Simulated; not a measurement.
# Hf8Ge15, PBE: a self-consistent calculation at fixed positions

Program: an electronic-structure code (development build), plane waves with its own PAW datasets. The cell is a crystal's, with a point defect. It was generated, and needn't be a real material.

## Input

Lengths are in Å, energies in eV and positions fractional. Keys for the starting density, mixing and convergence are left out.

```yaml
crystal:
  lattice:
    - [7.61217, 0.140577, 0.002684]
    - [1.763509, -7.532228, -3.761691]
    - [-0.002659, 0.021629, -7.567653]
  atoms:
    - { symbol: Hf, position: [0.060725, 0.775079, 0.487741] }
    - { symbol: Hf, position: [0.049441, 0.782138, 0.987628] }
    - { symbol: Hf, position: [0.559319, 0.78079, 0.492034] }
    - { symbol: Hf, position: [0.563589, 0.788986, 0.982291] }
    - { symbol: Hf, position: [0.455412, 0.208639, 0.019143] }
    - { symbol: Hf, position: [0.447656, 0.217663, 0.519154] }
    - { symbol: Hf, position: [0.957163, 0.215043, 0.021283] }
    - { symbol: Hf, position: [0.942596, 0.213031, 0.521355] }
    - { symbol: Ge, position: [0.375157, 0.506356, 0.13182] }
    - { symbol: Ge, position: [0.372018, 0.507912, 0.61631] }
    - { symbol: Ge, position: [0.870525, 0.505692, 0.123033] }
    - { symbol: Ge, position: [0.877375, 0.495994, 0.621588] }
    - { symbol: Ge, position: [0.124107, 0.502822, 0.366205] }
    - { symbol: Ge, position: [0.133186, 0.508934, 0.862532] }
    - { symbol: Ge, position: [0.6175, 0.500016, 0.381315] }
    - { symbol: Ge, position: [0.632775, 0.488907, 0.881244] }
    - { symbol: Ge, position: [0.219399, 0.103995, 0.328804] }
    - { symbol: Ge, position: [0.219389, 0.112549, 0.82292] }
    - { symbol: Ge, position: [0.720805, 0.117624, 0.308357] }
    - { symbol: Ge, position: [0.723338, 0.117892, 0.815003] }
    - { symbol: Ge, position: [0.276287, 0.872172, 0.179725] }
    - { symbol: Ge, position: [0.267811, 0.895302, 0.683839] }
    - { symbol: Ge, position: [0.773495, 0.874872, 0.184387] }
kpoints:
  mp_grid: { grid: [3, 3, 3], shift: [0.5, 0.0, 0.5] }
magnetization:
  spin_polarized: false
scf:
  occupations: { method: methfessel_paxton, width: 0.0747 }
  lower_state_search: "off"
hamiltonian:
  pseudopotentials: { kind: paw }
  xc: pbe
basis:
  ecutwfc: 420
```

## Result

- Free energy: -190204.4796 eV per cell, -8269.7600 eV per atom (its zero depends on the PAW datasets)
- Energy extrapolated to zero smearing: -190204.4788 eV per cell
- Valence electrons: 418
- k-points at the start of the run: 14
- Spin: not polarised

Electrons near each atom are the smooth valence density's integral over a sphere (radii in Å: Hf 1.40, Ge 1.40). The spheres may overlap, only waves up to 11 Å⁻¹ are summed, and the values aren't ionic charges.

| Atom | Electrons |
|---|---|
| Hf 1 | 23.97 |
| Hf 2 | 24.01 |
| Hf 3 | 23.89 |
| Hf 4 | 23.94 |
| Hf 5 | 23.97 |
| Hf 6 | 23.95 |
| Hf 7 | 23.98 |
| Hf 8 | 23.97 |
| Ge 9 | 13.08 |
| Ge 10 | 13.16 |
| Ge 11 | 13.10 |
| Ge 12 | 13.11 |
| Ge 13 | 13.17 |
| Ge 14 | 13.08 |
| Ge 15 | 13.15 |
| Ge 16 | 13.07 |
| Ge 17 | 13.17 |
| Ge 18 | 13.21 |
| Ge 19 | 13.09 |
| Ge 20 | 13.11 |
| Ge 21 | 13.16 |
| Ge 22 | 13.20 |
| Ge 23 | 13.19 |

Long-wave Fourier components of the smooth valence density, as its integral over the cell times exp(-iG·r), in electrons:

| h k l | d, Å | Re | Im |
|---|---|---|---|
| 0 1 0 | 7.574 | 4.78 | -5.51 |
| 1 0 0 | 7.444 | -1.11 | -10.9 |
| 0 0 1 | 6.785 | 4.23 | -10.9 |
| 0 1 1 | 6.754 | 16.9 | -2.41 |
| 1 1 0 | 5.972 | 7.59 | -8.46 |
| 1 0 -1 | 5.266 | -8.74 | 8.75 |
| 1 1 1 | 5.254 | 4.43 | 9.12 |
| 1 -1 0 | 4.827 | -11.5 | -8.94 |
| 1 0 1 | 4.796 | 12.0 | 6.90 |
| 1 -1 -1 | 4.783 | -3.61 | 9.93 |
| 0 1 -1 | 4.211 | -1.63 | 9.00 |
| 0 2 1 | 4.189 | 7.90 | 6.66 |
| 1 1 -1 | 3.975 | -15.3 | -0.06 |
| 1 2 1 | 3.958 | -3.08 | 11.7 |

This state isn't known to be the ground state.
